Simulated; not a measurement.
# Yb4In2Ge4, BLYP: a self-consistent calculation at fixed positions

Program: an electronic-structure code (development build), plane waves with its own PAW datasets. The cell is a known structure type with other elements put in, then strained and with its atoms displaced. It was generated, and needn't be a real material.

## Input

Lengths are in Å, energies in eV and positions fractional. Keys for the starting density, mixing and convergence are left out.

```yaml
crystal:
  lattice:
    - [7.145194, 0.006862, -0.006161]
    - [0.006862, 7.162927, 0.008875]
    - [-0.003521, 0.005072, 4.072673]
  atoms:
    - { symbol: Yb, position: [0.173446, 0.665241, 0.565941] }
    - { symbol: Yb, position: [0.332527, 0.177802, 0.504251] }
    - { symbol: Yb, position: [0.829287, 0.321771, 0.512913] }
    - { symbol: Yb, position: [0.680438, 0.808801, 0.504739] }
    - { symbol: In, position: [0.9993, 0.990296, 0.003379] }
    - { symbol: In, position: [0.491778, 0.511534, 0.98791] }
    - { symbol: Ge, position: [0.383795, 0.898032, 0.000827] }
    - { symbol: Ge, position: [0.112697, 0.368572, 0.01193] }
    - { symbol: Ge, position: [0.641682, 0.112817, 0.996602] }
    - { symbol: Ge, position: [0.865807, 0.617314, 0.0261] }
kpoints:
  mp_grid: { grid: [3, 3, 5], shift: [0.5, 0.0, 0.5] }
magnetization:
  spin_polarized: false
scf:
  occupations: { method: fermi_dirac }
  lower_state_search: "off"
hamiltonian:
  pseudopotentials: { kind: paw }
  xc: blyp
basis:
  ecutwfc: 420
```

## Result

- Free energy: -83725.0929 eV per cell, -8372.5093 eV per atom (its zero depends on the PAW datasets)
- Energy extrapolated to zero smearing: -83724.8965 eV per cell
- Valence electrons: 178
- k-points at the start of the run: 23
- Spin: not polarised

Electrons near each atom are the smooth valence density's integral over a sphere (radii in Å: Yb 1.40, In 1.40, Ge 1.40). The spheres may overlap, only waves up to 11 Å⁻¹ are summed, and the values aren't ionic charges.

| Atom | Electrons |
|---|---|
| Yb 1 | 22.15 |
| Yb 2 | 22.15 |
| Yb 3 | 22.17 |
| Yb 4 | 22.21 |
| In 5 | 11.61 |
| In 6 | 11.60 |
| Ge 7 | 13.23 |
| Ge 8 | 13.24 |
| Ge 9 | 13.23 |
| Ge 10 | 13.26 |

Long-wave Fourier components of the smooth valence density, as its integral over the cell times exp(-iG·r), in electrons:

| h k l | d, Å | Re | Im |
|---|---|---|---|
| 0 1 0 | 7.163 | -1.34 | -0.07 |
| 1 0 0 | 7.145 | 1.15 | 2.80 |
| 1 1 0 | 5.064 | -23.4 | -1.34 |
| 1 -1 0 | 5.054 | -18.7 | 1.70 |
| 0 0 1 | 4.073 | -11.1 | 8.39 |
| 0 2 0 | 3.582 | -22.3 | -4.19 |
| 2 0 0 | 3.573 | -24.2 | 3.26 |
| 0 1 1 | 3.544 | -0.83 | -1.62 |
| 1 0 -1 | 3.541 | -4.92 | -1.01 |
| 0 1 -1 | 3.537 | 7.75 | 3.99 |
| 1 0 1 | 3.536 | 6.48 | 0.74 |
| 1 2 0 | 3.204 | -20.1 | -0.68 |
| 2 1 0 | 3.200 | 24.0 | 0.41 |
| 1 -2 0 | 3.199 | 17.2 | -7.62 |

This state isn't known to be the ground state.
